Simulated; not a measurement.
# AgNMn3, r2SCAN0: a self-consistent calculation at fixed positions

Program: an electronic-structure code (development build), plane waves with its own PAW datasets. The cell matches entry 1509463 of the Crystallography Open Database, at 1.020 times its volume per atom.

## Input

Lengths are in Å, energies in eV and positions fractional. Keys for the starting density, mixing and convergence are left out.

```yaml
crystal:
  lattice:
    - [4.04619838, 0.0, 0.0]
    - [0.0, 4.04619838, 0.0]
    - [0.0, 0.0, 4.04619838]
  atoms:
    - { symbol: Ag, position: [0.0, 0.0, 0.0], spin: 0.0 }
    - { symbol: "N", position: [0.5, 0.5, 0.5], spin: 0.0 }
    - { symbol: Mn, position: [0.0, 0.5, 0.5], spin: 4.5 }
    - { symbol: Mn, position: [0.5, 0.0, 0.5], spin: -4.5 }
    - { symbol: Mn, position: [0.5, 0.5, 0.0], spin: 4.5 }
kpoints:
  mp_grid: { grid: [3, 3, 3], shift: [0, 0, 0] }
magnetization:
  spin_polarized: true
scf:
  occupations: { method: fermi_dirac }
hamiltonian:
  pseudopotentials: { kind: paw }
  xc: r2scan0
basis:
  ecutwfc: 500
```

## Result

The hybrid ran on the mesh above. Its free energy and density were then corrected to a 5×5×5 mesh, by adding the change that an r2SCAN run showed between the two meshes.

- Free energy: -19697.3589 eV per cell, -3939.4718 eV per atom (its zero depends on the PAW datasets)
- Valence electrons: 69
- k-points at the start of the run: 6
- Spin: collinear
- Total spin moment of the cell: about 4.4 μB

Electrons near each atom are the smooth valence density's integral over a sphere (radii in Å: Ag 1.40, N 1.02, Mn 1.40). The spheres may overlap, only waves up to 11 Å⁻¹ are summed, and the values aren't ionic charges. The spin moments are the program's own, from other spheres that don't overlap.

| Atom | Electrons | Spin moment, μB |
|---|---|---|
| Ag 1 | 18.30 | 0.01 |
| N 2 | 5.14 | -0.05 |
| Mn 3 | 14.48 | 3.77 |
| Mn 4 | 14.50 | -3.70 |
| Mn 5 | 14.48 | 3.77 |

Long-wave Fourier components of the smooth valence density, as its integral over the cell times exp(-iG·r), in electrons:

| h k l | d, Å | Re | Im |
|---|---|---|---|
| 0 0 1 | 4.046 | -0.97 | 0.00 |
| 0 1 0 | 4.046 | -0.91 | 0.00 |
| 1 0 0 | 4.046 | -0.97 | 0.00 |
| 0 1 1 | 2.861 | 5.46 | 0.00 |
| 0 1 -1 | 2.861 | 5.46 | 0.00 |
| 1 0 1 | 2.861 | 5.44 | 0.00 |
| 1 0 -1 | 2.861 | 5.44 | 0.00 |
| 1 1 0 | 2.861 | 5.46 | 0.00 |
| 1 -1 0 | 2.861 | 5.46 | 0.00 |
| 1 1 1 | 2.336 | 33.3 | 0.00 |
| 1 1 -1 | 2.336 | 33.3 | 0.00 |
| 1 -1 1 | 2.336 | 33.3 | 0.00 |
| 1 -1 -1 | 2.336 | 33.3 | 0.00 |
| 0 0 2 | 2.023 | 33.6 | 0.00 |

This state isn't known to be the ground state.
